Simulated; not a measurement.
# NiCl2Se4, a composed functional: a self-consistent calculation at fixed positions

Program: an electronic-structure code (development build), plane waves with its own PAW datasets. The cell is a known structure type with other elements put in, then strained and with its atoms displaced. It was generated, and needn't be a real material.

## Input

Lengths are in Å, energies in eV and positions fractional. Keys for the starting density, mixing and convergence are left out.

```yaml
crystal:
  lattice:
    - [0.005238, 3.91911, 0.00176]
    - [6.742575, 0.009018, 0.0053]
    - [-3.145785, 1.952737, -5.807971]
  atoms:
    - { symbol: Ni, position: [0.986274, 0.997685, 0.999529] }
    - { symbol: Cl, position: [0.267592, 0.707282, 0.457859] }
    - { symbol: Cl, position: [0.725558, 0.294271, 0.53894] }
    - { symbol: Se, position: [0.372515, 0.989199, 0.26215] }
    - { symbol: Se, position: [0.629123, 0.022714, 0.730048] }
    - { symbol: Se, position: [0.87401, 0.451933, 0.244743] }
    - { symbol: Se, position: [0.129461, 0.552651, 0.764979] }
kpoints:
  mp_grid: { grid: [3, 2, 2], shift: [0, 0, 0] }
magnetization:
  spin_polarized: false
scf:
  occupations: { method: fermi_dirac }
hamiltonian:
  pseudopotentials: { kind: paw }
  xc: { preset: r2scan0, exx: 0.24 }
basis:
  ecutwfc: 500
```

## Result

The hybrid ran on the mesh above. Its free energy and density were then corrected to a 5×3×3 mesh, by adding the change that an r2SCAN run showed between the two meshes.

- Free energy: -29911.6749 eV per cell, -4273.0964 eV per atom (its zero depends on the PAW datasets)
- Valence electrons: 96
- k-points at the start of the run: 8
- Spin: not polarised

Electrons near each atom are the smooth valence density's integral over a sphere (radii in Å: Ni 1.38, Cl 1.28, Se 1.40). The spheres may overlap, only waves up to 11 Å⁻¹ are summed, and the values aren't ionic charges.

| Atom | Electrons |
|---|---|
| Ni 1 | 17.24 |
| Cl 2 | 6.13 |
| Cl 3 | 6.14 |
| Se 4 | 14.78 |
| Se 5 | 14.76 |
| Se 6 | 14.71 |
| Se 7 | 14.72 |

Long-wave Fourier components of the smooth valence density, as its integral over the cell times exp(-iG·r), in electrons:

| h k l | d, Å | Re | Im |
|---|---|---|---|
| 0 1 0 | 5.925 | 14.8 | -0.40 |
| 0 0 1 | 5.806 | 4.47 | -0.17 |
| 0 1 -1 | 5.735 | 17.9 | 0.68 |
| 1 0 0 | 3.714 | 13.7 | 1.13 |
| 1 0 1 | 3.712 | 16.4 | 0.24 |
| 0 1 1 | 3.412 | 9.90 | 0.61 |
| 1 1 0 | 3.392 | -2.29 | 2.44 |
| 1 -1 1 | 3.384 | -3.17 | 0.92 |
| 0 2 -1 | 3.369 | 2.35 | 0.88 |
| 0 1 -2 | 3.303 | 16.4 | 3.02 |
| 0 2 0 | 2.963 | 45.9 | -1.63 |
| 1 1 1 | 2.952 | -28.0 | 2.63 |
| 1 -1 0 | 2.949 | -28.0 | 0.24 |
| 1 1 -1 | 2.906 | 43.2 | 0.17 |

This state isn't known to be the ground state.
